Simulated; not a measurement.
# Ge3Zr2K, r2SCAN: a self-consistent calculation at fixed positions

Program: an electronic-structure code (development build), plane waves with its own PAW datasets. The cell is a crystal's, with a point defect. It was generated, and needn't be a real material.

## Input

Lengths are in Å, energies in eV and positions fractional. Keys for the starting density, mixing and convergence are left out.

```yaml
crystal:
  lattice:
    - [4.022073, -0.006394, 0.021407]
    - [2.023671, -8.045537, 0.000879]
    - [-0.021245, -0.004935, -3.970615]
  atoms:
    - { symbol: Ge, position: [0.757644, 0.48734, 0.743064] }
    - { symbol: Ge, position: [0.254159, 0.497406, 0.246979] }
    - { symbol: Zr, position: [0.103211, 0.785462, 0.735848] }
    - { symbol: Zr, position: [0.87765, 0.21529, 0.229876] }
    - { symbol: Ge, position: [0.44145, 0.108748, 0.771859] }
    - { symbol: K, position: [0.568366, 0.880342, 0.239723] }
kpoints:
  mp_grid: { grid: [5, 3, 5], shift: [0.0, 0.5, 0.0] }
magnetization:
  spin_polarized: false
scf:
  occupations: { method: fermi_dirac }
  lower_state_search: "off"
hamiltonian:
  pseudopotentials: { kind: paw }
  xc: r2scan
basis:
  ecutwfc: 500
```

## Result

- Free energy: -22839.4654 eV per cell, -3806.5776 eV per atom (its zero depends on the PAW datasets)
- Energy extrapolated to zero smearing: -22839.4103 eV per cell
- Valence electrons: 75
- k-points at the start of the run: 38
- Spin: not polarised

Electrons near each atom are the smooth valence density's integral over a sphere (radii in Å: Ge 1.40, Zr 1.40, K 1.40). The spheres may overlap, only waves up to 11 Å⁻¹ are summed, and the values aren't ionic charges.

| Atom | Electrons |
|---|---|
| Ge 1 | 12.82 |
| Ge 2 | 12.82 |
| Zr 3 | 9.88 |
| Zr 4 | 9.85 |
| Ge 5 | 13.04 |
| K 6 | 8.25 |

Long-wave Fourier components of the smooth valence density, as its integral over the cell times exp(-iG·r), in electrons:

| h k l | d, Å | Re | Im |
|---|---|---|---|
| 0 1 0 | 8.042 | -5.43 | -4.09 |
| 0 2 0 | 4.021 | 10.8 | -2.62 |
| 0 0 1 | 3.970 | 1.97 | 4.91 |
| 1 1 0 | 3.905 | -3.79 | 2.23 |
| 1 0 0 | 3.899 | -4.22 | -0.78 |
| 0 1 1 | 3.564 | -0.63 | 1.97 |
| 0 1 -1 | 3.557 | 4.09 | -6.21 |
| 1 2 0 | 3.222 | -14.3 | 3.48 |
| 1 -1 0 | 3.212 | -13.8 | -4.19 |
| 0 2 1 | 2.829 | 7.91 | -0.02 |
| 0 2 -1 | 2.822 | -8.14 | -3.03 |
| 1 1 -1 | 2.798 | -9.17 | 4.71 |
| 1 0 -1 | 2.797 | 5.04 | 3.11 |
| 1 1 1 | 2.771 | 6.61 | -4.28 |

This state isn't known to be the ground state.
